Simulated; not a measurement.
# PbTiO3, RPBE: a self-consistent calculation at fixed positions

Program: an electronic-structure code (development build), plane waves with its own PAW datasets. The cell matches entry 2107522 of the Crystallography Open Database, at 0.968 times its volume per atom.

## Input

Lengths are in Å, energies in eV and positions fractional. Keys for the starting density, mixing and convergence are left out.

```yaml
crystal:
  lattice:
    - [3.86230935, 0.0, 0.0]
    - [0.0, 3.86230935, 0.0]
    - [0.0, 0.0, 4.09616687]
  atoms:
    - { symbol: Pb, position: [0.0, 0.0, 0.0] }
    - { symbol: Ti, position: [0.5, 0.5, 0.5368] }
    - { symbol: O, position: [0.5, 0.5, 0.11] }
    - { symbol: O, position: [0.5, 0.0, 0.609] }
    - { symbol: O, position: [0.0, 0.5, 0.609] }
kpoints:
  mp_grid: { grid: [5, 5, 5], shift: [0.5, 0.5, 0.5] }
magnetization:
  spin_polarized: false
scf:
  occupations: { method: fermi_dirac, width: 0.014 }
  lower_state_search: "off"
hamiltonian:
  pseudopotentials: { kind: paw }
  xc: rpbe
basis:
  ecutwfc: 420
```

## Result

- Free energy: -16136.9817 eV per cell, -3227.3963 eV per atom (its zero depends on the PAW datasets)
- Energy extrapolated to zero smearing: -16136.9817 eV per cell
- Valence electrons: 44
- k-points at the start of the run: 18
- Spin: not polarised

Electrons near each atom are the smooth valence density's integral over a sphere (radii in Å: Pb 1.40, Ti 1.40, O 0.95). The spheres may overlap, only waves up to 11 Å⁻¹ are summed, and the values aren't ionic charges.

| Atom | Electrons |
|---|---|
| Pb 1 | 11.86 |
| Ti 2 | 12.25 |
| O 3 | 5.73 |
| O 4 | 5.74 |
| O 5 | 5.74 |

Long-wave Fourier components of the smooth valence density, as its integral over the cell times exp(-iG·r), in electrons:

| h k l | d, Å | Re | Im |
|---|---|---|---|
| 0 0 1 | 4.096 | -3.01 | 5.21 |
| 0 1 0 | 3.862 | -4.35 | 0.00 |
| 1 0 0 | 3.862 | -4.35 | 0.00 |
| 0 1 1 | 2.810 | 10.3 | 1.18 |
| 0 1 -1 | 2.810 | 10.3 | -1.18 |
| 1 0 1 | 2.810 | 10.3 | 1.18 |
| 1 0 -1 | 2.810 | 10.3 | -1.18 |
| 1 1 0 | 2.731 | 9.15 | 0.00 |
| 1 -1 0 | 2.731 | 9.15 | 0.00 |
| 1 1 1 | 2.272 | 8.15 | -5.58 |
| 1 1 -1 | 2.272 | 8.15 | 5.58 |
| 1 -1 1 | 2.272 | 8.15 | -5.58 |
| 1 -1 -1 | 2.272 | 8.15 | 5.58 |
| 0 0 2 | 2.048 | 10.7 | -11.5 |

This state isn't known to be the ground state.
